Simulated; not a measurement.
# Rb4S6, PBE: a self-consistent calculation at fixed positions

Program: an electronic-structure code (development build), plane waves with its own PAW datasets. The cell is a known structure type with other elements put in, at an estimated volume. It was generated, and needn't be a real material.

## Input

Lengths are in Å, energies in eV and positions fractional. Keys for the starting density, mixing and convergence are left out.

```yaml
crystal:
  lattice:
    - [3.841937, 5.46739, 0.0]
    - [3.841937, -5.46739, 0.0]
    - [0.0, 0.0, -7.939843]
  atoms:
    - { symbol: Rb, position: [0.5735, 0.4265, 0.3256] }
    - { symbol: Rb, position: [0.4265, 0.5735, 0.8256] }
    - { symbol: Rb, position: [0.0987, 0.9013, 0.0452] }
    - { symbol: Rb, position: [0.9013, 0.0987, 0.5452] }
    - { symbol: S, position: [0.7895, 0.2105, 0.0] }
    - { symbol: S, position: [0.2105, 0.7895, 0.5] }
    - { symbol: S, position: [0.0644, 0.397, 0.1651] }
    - { symbol: S, position: [0.9356, 0.603, 0.6651] }
    - { symbol: S, position: [0.603, 0.9356, 0.1651] }
    - { symbol: S, position: [0.397, 0.0644, 0.6651] }
kpoints:
  mp_grid: { grid: [3, 3, 3], shift: [0.0, 0.0, 0.5] }
magnetization:
  spin_polarized: false
scf:
  occupations: { method: gaussian, width: 0.0283 }
  lower_state_search: "off"
hamiltonian:
  pseudopotentials: { kind: paw }
  xc: pbe
basis:
  ecutwfc: 420
```

## Result

- Free energy: -18489.2056 eV per cell, -1848.9206 eV per atom (its zero depends on the PAW datasets)
- Energy extrapolated to zero smearing: -18489.2056 eV per cell
- Valence electrons: 72
- k-points at the start of the run: 8
- Spin: not polarised

Electrons near each atom are the smooth valence density's integral over a sphere (radii in Å: Rb 1.40, S 1.32). The spheres may overlap, only waves up to 11 Å⁻¹ are summed, and the values aren't ionic charges.

| Atom | Electrons |
|---|---|
| Rb 1 | 7.44 |
| Rb 2 | 7.44 |
| Rb 3 | 7.45 |
| Rb 4 | 7.45 |
| S 5 | 5.18 |
| S 6 | 5.18 |
| S 7 | 5.20 |
| S 8 | 5.20 |
| S 9 | 5.20 |
| S 10 | 5.20 |

Long-wave Fourier components of the smooth valence density, as its integral over the cell times exp(-iG·r), in electrons:

| h k l | d, Å | Re | Im |
|---|---|---|---|
| 0 1 0 | 6.287 | 2.61 | 0.00 |
| 1 0 0 | 6.287 | 2.61 | 0.00 |
| 1 -1 0 | 5.467 | -5.19 | 0.00 |
| 0 1 1 | 4.929 | -4.63 | 0.47 |
| 0 1 -1 | 4.929 | 4.63 | 0.47 |
| 1 0 1 | 4.929 | 4.63 | -0.47 |
| 1 0 -1 | 4.929 | -4.63 | -0.47 |
| 1 -1 1 | 4.503 | 0.81 | 4.85 |
| 1 -1 -1 | 4.503 | -0.81 | 4.85 |
| 0 0 2 | 3.970 | 2.92 | -10.4 |
| 1 1 0 | 3.842 | 14.2 | 0.00 |
| 0 1 2 | 3.357 | 12.4 | -11.6 |
| 0 1 -2 | 3.357 | 12.4 | 11.6 |
| 1 0 2 | 3.357 | 12.4 | -11.6 |

This state isn't known to be the ground state.
